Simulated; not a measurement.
# Li2In4, PBE: a self-consistent calculation at fixed positions

Program: an electronic-structure code (development build), plane waves with its own PAW datasets. The cell is a known structure type with other elements put in, at an estimated volume. It was generated, and needn't be a real material.

## Input

Lengths are in Å, energies in eV and positions fractional. Keys for the starting density, mixing and convergence are left out.

```yaml
crystal:
  lattice:
    - [-2.420741, 3.948457, 3.96112]
    - [4.841482, 0.0, 0.0]
    - [2.420741, 3.948457, -3.96112]
  atoms:
    - { symbol: Li, position: [0.302, 0.052, 0.198] }
    - { symbol: Li, position: [0.698, 0.948, 0.802] }
    - { symbol: In, position: [0.274, 0.335, 0.604] }
    - { symbol: In, position: [0.896, 0.335, 0.226] }
    - { symbol: In, position: [0.726, 0.665, 0.396] }
    - { symbol: In, position: [0.104, 0.665, 0.774] }
kpoints:
  mp_grid: { grid: [3, 4, 3], shift: [0.5, 0.0, 0.5] }
magnetization:
  spin_polarized: false
scf:
  occupations: { method: fermi_dirac }
  lower_state_search: "off"
hamiltonian:
  pseudopotentials: { kind: paw }
  xc: pbe
basis:
  ecutwfc: 420
```

## Result

- Free energy: -22801.0207 eV per cell, -3800.1701 eV per atom (its zero depends on the PAW datasets)
- Energy extrapolated to zero smearing: -22800.9678 eV per cell
- Valence electrons: 58
- k-points at the start of the run: 14
- Spin: not polarised

Electrons near each atom are the smooth valence density's integral over a sphere (radii in Å: Li 1.40, In 1.40). The spheres may overlap, only waves up to 11 Å⁻¹ are summed, and the values aren't ionic charges.

| Atom | Electrons |
|---|---|
| Li 1 | 2.35 |
| Li 2 | 2.35 |
| In 3 | 11.55 |
| In 4 | 11.55 |
| In 5 | 11.55 |
| In 6 | 11.55 |

Long-wave Fourier components of the smooth valence density, as its integral over the cell times exp(-iG·r), in electrons:

| h k l | d, Å | Re | Im |
|---|---|---|---|
| 0 0 1 | 5.593 | -12.4 | 0.00 |
| 1 0 0 | 5.593 | 12.4 | 0.00 |
| 0 1 0 | 4.131 | -15.4 | 0.00 |
| 1 -1 -1 | 4.131 | -15.4 | 0.00 |
| 1 0 -1 | 3.961 | -14.5 | 0.00 |
| 1 0 1 | 3.949 | 22.6 | 0.00 |
| 0 1 -1 | 2.858 | 11.5 | 0.00 |
| 1 1 0 | 2.858 | -11.5 | 0.00 |
| 1 -1 -2 | 2.858 | 11.6 | 0.00 |
| 2 -1 -1 | 2.858 | -11.6 | 0.00 |
| 0 1 2 | 2.854 | -13.8 | 0.00 |
| 1 1 1 | 2.854 | -13.8 | 0.00 |
| 1 -1 1 | 2.854 | -13.8 | 0.00 |
| 2 -1 0 | 2.854 | -13.8 | 0.00 |

This state isn't known to be the ground state.
